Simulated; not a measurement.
# RbNbO3, r2SCAN with spin-orbit coupling: a self-consistent calculation at fixed positions

Program: an electronic-structure code (development build), plane waves with its own PAW datasets. The cell is strained, with displaced atoms. It was generated, and needn't be a real material.

## Input

Lengths are in Å, energies in eV and positions fractional. Keys for the starting density, mixing and convergence are left out.

```yaml
crystal:
  lattice:
    - [-4.058752, -0.031391, 0.01071]
    - [-0.030762, -2.926945, 2.938619]
    - [0.015028, 2.960099, 2.971538]
  atoms:
    - { symbol: Rb, position: [0.003006, 0.994709, 0.005863] }
    - { symbol: Nb, position: [0.4779, 0.530713, 0.499654], spin: 1, spin_axis: [0.00358, 0.70574, 0.70846] }
    - { symbol: O, position: [0.001331, 0.477375, 0.453088] }
    - { symbol: O, position: [0.513917, 0.980009, 0.49531] }
    - { symbol: O, position: [0.501815, 0.491426, 0.967665] }
kpoints:
  mp_grid: { grid: [5, 4, 4], shift: [0.5, 0.5, 0.0] }
magnetization:
  noncollinear: true
  spin_orbit: true
scf:
  occupations: { method: fermi_dirac, width: 0.0622 }
hamiltonian:
  pseudopotentials: { kind: paw_fr }
  xc: r2scan
basis:
  ecutwfc: 500
```

## Result

- Free energy: -9543.3723 eV per cell, -1908.6745 eV per atom (its zero depends on the PAW datasets)
- Energy extrapolated to zero smearing: -9543.3723 eV per cell
- Valence electrons: 40
- k-points at the start of the run: 80
- Spin: spinor wavefunctions, with every site's spin moment under 0.01 μB

Electrons near each atom are the smooth valence density's integral over a sphere (radii in Å: Rb 1.40, Nb 1.40, O 0.95). The spheres may overlap, only waves up to 11 Å⁻¹ are summed, and the values aren't ionic charges.

| Atom | Electrons |
|---|---|
| Rb 1 | 7.56 |
| Nb 2 | 11.68 |
| O 3 | 5.74 |
| O 4 | 5.75 |
| O 5 | 5.71 |

Long-wave Fourier components of the smooth valence density, as the integral over the cell of the density times exp(-iG·r), in electrons:

| h k l | d, Å | Re | Im |
|---|---|---|---|
| 0 0 1 | 4.194 | -7.96 | -0.82 |
| 0 1 0 | 4.147 | -7.92 | 1.52 |
| 1 0 0 | 4.058 | -7.88 | -0.83 |
| 0 1 1 | 2.955 | 5.73 | -1.26 |
| 0 1 -1 | 2.943 | 5.91 | -1.42 |
| 1 0 -1 | 2.927 | 6.18 | 2.77 |
| 1 1 0 | 2.922 | 5.97 | -0.89 |
| 1 0 1 | 2.906 | 6.07 | -1.70 |
| 1 -1 0 | 2.879 | 5.62 | 3.22 |
| 1 1 -1 | 2.400 | 9.13 | -0.75 |
| 1 1 1 | 2.395 | 8.75 | 2.99 |
| 1 -1 -1 | 2.383 | 8.80 | -5.26 |
| 1 -1 1 | 2.365 | 9.19 | -1.53 |
| 0 0 2 | 2.097 | 15.1 | 3.19 |

This state isn't known to be the ground state.
